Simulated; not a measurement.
# Ga4Re8, r2SCAN with spin-orbit coupling: a self-consistent calculation at fixed positions

Program: an electronic-structure code (development build), plane waves with its own PAW datasets. The cell is a known structure type with other elements put in, at an estimated volume. It was generated, and needn't be a real material.

## Input

Lengths are in Å, energies in eV and positions fractional. Keys for the starting density, mixing and convergence are left out.

```yaml
crystal:
  lattice:
    - [10.007198, 0.0, 0.0]
    - [0.0, 5.5219, 0.0]
    - [0.0, 0.0, 2.929398]
  atoms:
    - { symbol: Ga, position: [0.11, 0.395, 0.25] }
    - { symbol: Ga, position: [0.89, 0.605, 0.75] }
    - { symbol: Ga, position: [0.61, 0.105, 0.75] }
    - { symbol: Ga, position: [0.39, 0.895, 0.25] }
    - { symbol: Re, position: [0.0655, 0.8295, 0.25] }
    - { symbol: Re, position: [0.9345, 0.1705, 0.75] }
    - { symbol: Re, position: [0.5655, 0.6705, 0.75] }
    - { symbol: Re, position: [0.4345, 0.3295, 0.25] }
    - { symbol: Re, position: [0.715, 0.352, 0.25] }
    - { symbol: Re, position: [0.285, 0.648, 0.75] }
    - { symbol: Re, position: [0.215, 0.148, 0.75] }
    - { symbol: Re, position: [0.785, 0.852, 0.25] }
kpoints:
  mp_grid: { grid: [2, 3, 6], shift: [0.0, 0.0, 0.5] }
magnetization:
  noncollinear: true
  spin_orbit: true
scf:
  occupations: { method: fermi_dirac, width: 0.0243 }
hamiltonian:
  pseudopotentials: { kind: paw_fr }
  xc: r2scan
basis:
  ecutwfc: 500
```

## Result

- Free energy: -101995.5095 eV per cell, -8499.6258 eV per atom (its zero depends on the PAW datasets)
- Energy extrapolated to zero smearing: -101995.4979 eV per cell
- Valence electrons: 172
- k-points at the start of the run: 12
- Spin: spinor wavefunctions, with every site's spin moment under 0.01 μB

Electrons near each atom are the smooth valence density's integral over a sphere (radii in Å: Ga 1.40, Re 1.40). The spheres may overlap, only waves up to 11 Å⁻¹ are summed, and the values aren't ionic charges.

| Atom | Electrons |
|---|---|
| Ga 1 | 13.32 |
| Ga 2 | 13.32 |
| Ga 3 | 13.32 |
| Ga 4 | 13.32 |
| Re 5 | 14.00 |
| Re 6 | 14.00 |
| Re 7 | 14.00 |
| Re 8 | 14.00 |
| Re 9 | 14.17 |
| Re 10 | 14.17 |
| Re 11 | 14.17 |
| Re 12 | 14.17 |

Long-wave Fourier components of the smooth valence density, as its integral over the cell times exp(-iG·r), in electrons:

| h k l | d, Å | Re | Im |
|---|---|---|---|
| 2 0 0 | 5.004 | -2.39 | 0.00 |
| 1 1 0 | 4.835 | -0.26 | 0.00 |
| 1 -1 0 | 4.835 | -0.26 | 0.00 |
| 2 1 0 | 3.708 | -12.4 | 0.00 |
| 2 -1 0 | 3.708 | 12.4 | 0.00 |
| 3 1 0 | 2.855 | 7.01 | 0.00 |
| 3 -1 0 | 2.855 | 7.01 | 0.00 |
| 1 0 1 | 2.811 | -4.70 | 0.00 |
| 1 0 -1 | 2.811 | 4.70 | 0.00 |
| 0 2 0 | 2.761 | -16.3 | 0.00 |
| 1 2 0 | 2.662 | 3.88 | 0.00 |
| 1 -2 0 | 2.662 | -3.88 | 0.00 |
| 1 1 1 | 2.505 | 10.4 | 0.00 |
| 1 1 -1 | 2.505 | -10.4 | 0.00 |

This state isn't known to be the ground state.
